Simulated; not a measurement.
# PuO2, PBE +U: a self-consistent calculation at fixed positions

Program: an electronic-structure code (development build), plane waves with its own PAW datasets. The cell is a known structure type with other elements put in, at an estimated volume. It was generated, and needn't be a real material.

## Input

Lengths are in Å, energies in eV and positions fractional. Keys for the starting density, mixing and convergence are left out.

```yaml
crystal:
  lattice:
    - [0.0, 2.69897031, 2.69897031]
    - [2.69897031, 0.0, 2.69897031]
    - [2.69897031, 2.69897031, 0.0]
  atoms:
    - { symbol: Pu, position: [0.0, 0.0, 0.0], spin: 4.0 }
    - { symbol: O, position: [0.25, 0.25, 0.25] }
    - { symbol: O, position: [0.75, 0.75, 0.75] }
kpoints:
  mp_grid: { grid: [6, 6, 6], shift: [0.0, 0.0, 0.0] }
magnetization:
  spin_polarized: true
scf:
  occupations: { method: fermi_dirac }
hamiltonian:
  pseudopotentials: { kind: paw }
  xc: pbe
  hubbard:
    projectors: all-electron-ortho-atomic
    sites: [{ species: Pu, l: f, u_eff: 6.27 }]
basis:
  ecutwfc: 420
```

## Result

- Free energy: -16208.6798 eV per cell, -5402.8933 eV per atom (its zero depends on the PAW datasets)
- Energy extrapolated to zero smearing: -16208.6798 eV per cell
- Valence electrons: 28
- k-points at the start of the run: 112 (the crystal's symmetry wasn't imposed)
- Spin: collinear
- Total spin moment of the cell: about 4.0 μB

Electrons near each atom are the smooth valence density's integral over a sphere (radii in Å: Pu 1.40, O 0.95). The spheres may overlap, only waves up to 11 Å⁻¹ are summed, and the values aren't ionic charges. The spin moments are the program's own, from other spheres that don't overlap.

| Atom | Electrons | Spin moment, μB |
|---|---|---|
| Pu 1 | 13.15 | 3.68 |
| O 2 | 5.76 | -0.04 |
| O 3 | 5.76 | -0.04 |

Eigenvalues of the Hubbard occupation matrices (spin up; spin down):

- Pu 1 5f: 0.06 0.06 0.17 1.00 1.00 1.00 1.00; 0.02 0.02 0.02 0.03 0.04 0.04 0.10

Long-wave Fourier components of the smooth valence density, as the integral over the cell of the density times exp(-iG·r), in electrons:

| h k l | d, Å | Re | Im |
|---|---|---|---|
| 0 0 1 | 3.116 | 7.70 | 0.00 |
| 0 1 0 | 3.116 | 7.70 | 0.00 |
| 1 0 0 | 3.116 | 7.70 | 0.00 |
| 1 1 1 | 3.116 | 7.70 | 0.00 |
| 0 1 1 | 2.699 | -2.20 | 0.00 |
| 1 0 1 | 2.699 | -2.20 | 0.00 |
| 1 1 0 | 2.699 | -2.20 | 0.00 |
| 1 2 1 | 1.909 | 8.66 | 0.00 |
| 2 1 1 | 1.909 | 8.70 | 0.00 |
| 0 1 -1 | 1.909 | 8.70 | 0.00 |
| 1 0 -1 | 1.909 | 8.66 | 0.00 |
| 1 1 2 | 1.909 | 8.66 | 0.00 |
| 1 -1 0 | 1.909 | 8.66 | 0.00 |
| 0 1 2 | 1.627 | 1.67 | 0.00 |

This state isn't known to be the ground state. An open f shell has many self-consistent states, and a run often ends in a higher one.
